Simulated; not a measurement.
# Si2Cu4Ca8K2, a composed functional: a self-consistent calculation at fixed positions

Program: an electronic-structure code (development build), plane waves with its own PAW datasets. The cell is a known structure type with other elements put in, at an estimated volume. It was generated, and needn't be a real material.

## Input

Lengths are in Å, energies in eV and positions fractional. Keys for the starting density, mixing and convergence are left out.

```yaml
crystal:
  lattice:
    - [-7.629531, 0.0, 0.0]
    - [0.0, 0.0, 5.601444]
    - [0.0, 9.301922, 2.800722]
  atoms:
    - { symbol: Si, position: [0.75, 0.8595, 0.781] }
    - { symbol: Si, position: [0.25, 0.6405, 0.219] }
    - { symbol: Cu, position: [0.75, 0.35993, 0.78214] }
    - { symbol: Cu, position: [0.25, 0.14207, 0.21786] }
    - { symbol: Cu, position: [0.5, 0.72943, 0.0] }
    - { symbol: Cu, position: [0.0, 0.72943, 0.0] }
    - { symbol: Ca, position: [0.75, 0.99906, 0.99034] }
    - { symbol: Ca, position: [0.25, 0.9894, 0.00966] }
    - { symbol: Ca, position: [0.49807, 0.62325, 0.77642] }
    - { symbol: Ca, position: [0.50193, 0.39967, 0.22358] }
    - { symbol: Ca, position: [0.00193, 0.62325, 0.77642] }
    - { symbol: Ca, position: [0.99807, 0.39967, 0.22358] }
    - { symbol: Ca, position: [0.75, 0.19442, 0.57836] }
    - { symbol: Ca, position: [0.25, 0.77278, 0.42164] }
    - { symbol: K, position: [0.75, 0.80635, 0.3683] }
    - { symbol: K, position: [0.25, 0.17465, 0.6317] }
kpoints:
  mp_grid: { grid: [3, 4, 2], shift: [0.5, 0.0, 0.0] }
magnetization:
  spin_polarized: false
scf:
  occupations: { method: fermi_dirac }
  lower_state_search: "off"
hamiltonian:
  pseudopotentials: { kind: paw }
  xc:
    exchange: { pbe: { weight: 1.0, kappa: 1.044, mu: 0.2754 } }
    correlation: pbe
basis:
  ecutwfc: 420
```

## Result

- Free energy: -45659.9815 eV per cell, -2853.7488 eV per atom (its zero depends on the PAW datasets)
- Energy extrapolated to zero smearing: -45659.8062 eV per cell
- Valence electrons: 182
- k-points at the start of the run: 12
- Spin: not polarised

Electrons near each atom are the smooth valence density's integral over a sphere (radii in Å: Si 1.40, Cu 1.40, Ca 1.40, K 1.40). The spheres may overlap, only waves up to 11 Å⁻¹ are summed, and the values aren't ionic charges.

| Atom | Electrons |
|---|---|
| Si 1 | 3.82 |
| Si 2 | 3.82 |
| Cu 3 | 18.79 |
| Cu 4 | 18.79 |
| Cu 5 | 18.77 |
| Cu 6 | 18.77 |
| Ca 7 | 8.96 |
| Ca 8 | 8.96 |
| Ca 9 | 8.86 |
| Ca 10 | 8.86 |
| Ca 11 | 8.86 |
| Ca 12 | 8.86 |
| Ca 13 | 8.79 |
| Ca 14 | 8.79 |
| K 15 | 7.89 |
| K 16 | 7.89 |

Long-wave Fourier components of the smooth valence density, as its integral over the cell times exp(-iG·r), in electrons:

| h k l | d, Å | Re | Im |
|---|---|---|---|
| 0 0 1 | 9.302 | 42.8 | 0.00 |
| 1 0 1 | 5.899 | -38.4 | 0.00 |
| 1 0 -1 | 5.899 | 38.4 | 0.00 |
| 0 1 0 | 5.364 | -3.43 | 15.2 |
| 0 1 1 | 5.364 | -3.42 | 15.2 |
| 0 0 2 | 4.651 | -8.35 | 0.00 |
| 1 1 0 | 4.388 | 2.63 | -17.3 |
| 1 1 1 | 4.388 | -2.64 | 17.3 |
| 1 -1 0 | 4.388 | -2.63 | -17.3 |
| 1 -1 -1 | 4.388 | 2.64 | 17.3 |
| 0 1 2 | 4.157 | 2.97 | 43.5 |
| 0 1 -1 | 4.157 | 2.97 | 43.5 |
| 1 0 2 | 3.971 | -16.8 | 0.00 |
| 1 0 -2 | 3.971 | 16.8 | 0.00 |

This state isn't known to be the ground state.
